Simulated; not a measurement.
# F6PtRb2, r2SCAN: a self-consistent calculation at fixed positions

Program: an electronic-structure code (development build), plane waves with its own PAW datasets. The cell is a known structure type with other elements put in, at an estimated volume. It was generated, and needn't be a real material.

## Input

Lengths are in Å, energies in eV and positions fractional. Keys for the starting density, mixing and convergence are left out.

```yaml
crystal:
  lattice:
    - [5.894452, 0.0, 0.0]
    - [-2.947226, 5.104749, 0.0]
    - [0.0, 0.0, 4.748309]
  atoms:
    - { symbol: F, position: [0.15, 0.85, 0.25] }
    - { symbol: F, position: [0.15, 0.3, 0.25] }
    - { symbol: F, position: [0.7, 0.85, 0.25] }
    - { symbol: F, position: [0.85, 0.15, 0.75] }
    - { symbol: F, position: [0.3, 0.15, 0.75] }
    - { symbol: F, position: [0.85, 0.7, 0.75] }
    - { symbol: Pt, position: [0.0, 0.0, 0.0] }
    - { symbol: Rb, position: [0.3333, 0.6667, 0.74] }
    - { symbol: Rb, position: [0.6667, 0.3333, 0.26] }
kpoints:
  mp_grid: { grid: [4, 4, 4], shift: [0.0, 0.0, 0.0] }
magnetization:
  spin_polarized: false
scf:
  occupations: { method: fermi_dirac, width: 0.0124 }
  lower_state_search: "off"
hamiltonian:
  pseudopotentials: { kind: paw }
  xc: r2scan
basis:
  ecutwfc: 500
```

## Result

- Free energy: -23955.1289 eV per cell, -2661.6810 eV per atom (its zero depends on the PAW datasets)
- Energy extrapolated to zero smearing: -23955.1289 eV per cell
- Valence electrons: 78
- k-points at the start of the run: 24
- Spin: not polarised

Electrons near each atom are the smooth valence density's integral over a sphere (radii in Å: F 0.96, Pt 1.40, Rb 1.40). The spheres may overlap, only waves up to 11 Å⁻¹ are summed, and the values aren't ionic charges.

| Atom | Electrons |
|---|---|
| F 1 | 6.74 |
| F 2 | 6.74 |
| F 3 | 6.74 |
| F 4 | 6.74 |
| F 5 | 6.74 |
| F 6 | 6.74 |
| Pt 7 | 17.64 |
| Rb 8 | 7.46 |
| Rb 9 | 7.46 |

Long-wave Fourier components of the smooth valence density, as its integral over the cell times exp(-iG·r), in electrons:

| h k l | d, Å | Re | Im |
|---|---|---|---|
| 0 1 0 | 5.105 | 19.2 | 0.00 |
| 1 0 0 | 5.105 | 19.2 | 0.00 |
| 1 -1 0 | 5.105 | 19.2 | 0.00 |
| 0 0 1 | 4.748 | 13.3 | 0.00 |
| 0 1 1 | 3.477 | 11.4 | 0.00 |
| 0 1 -1 | 3.477 | 12.8 | 0.00 |
| 1 0 1 | 3.477 | 12.8 | 0.00 |
| 1 0 -1 | 3.477 | 11.4 | 0.00 |
| 1 -1 1 | 3.477 | 11.4 | 0.00 |
| 1 -1 -1 | 3.477 | 12.8 | 0.00 |
| 1 1 0 | 2.947 | 8.70 | 0.00 |
| 1 -2 0 | 2.947 | 8.70 | 0.00 |
| 2 -1 0 | 2.947 | 8.70 | 0.00 |
| 0 2 0 | 2.552 | -8.47 | 0.00 |

This state isn't known to be the ground state.
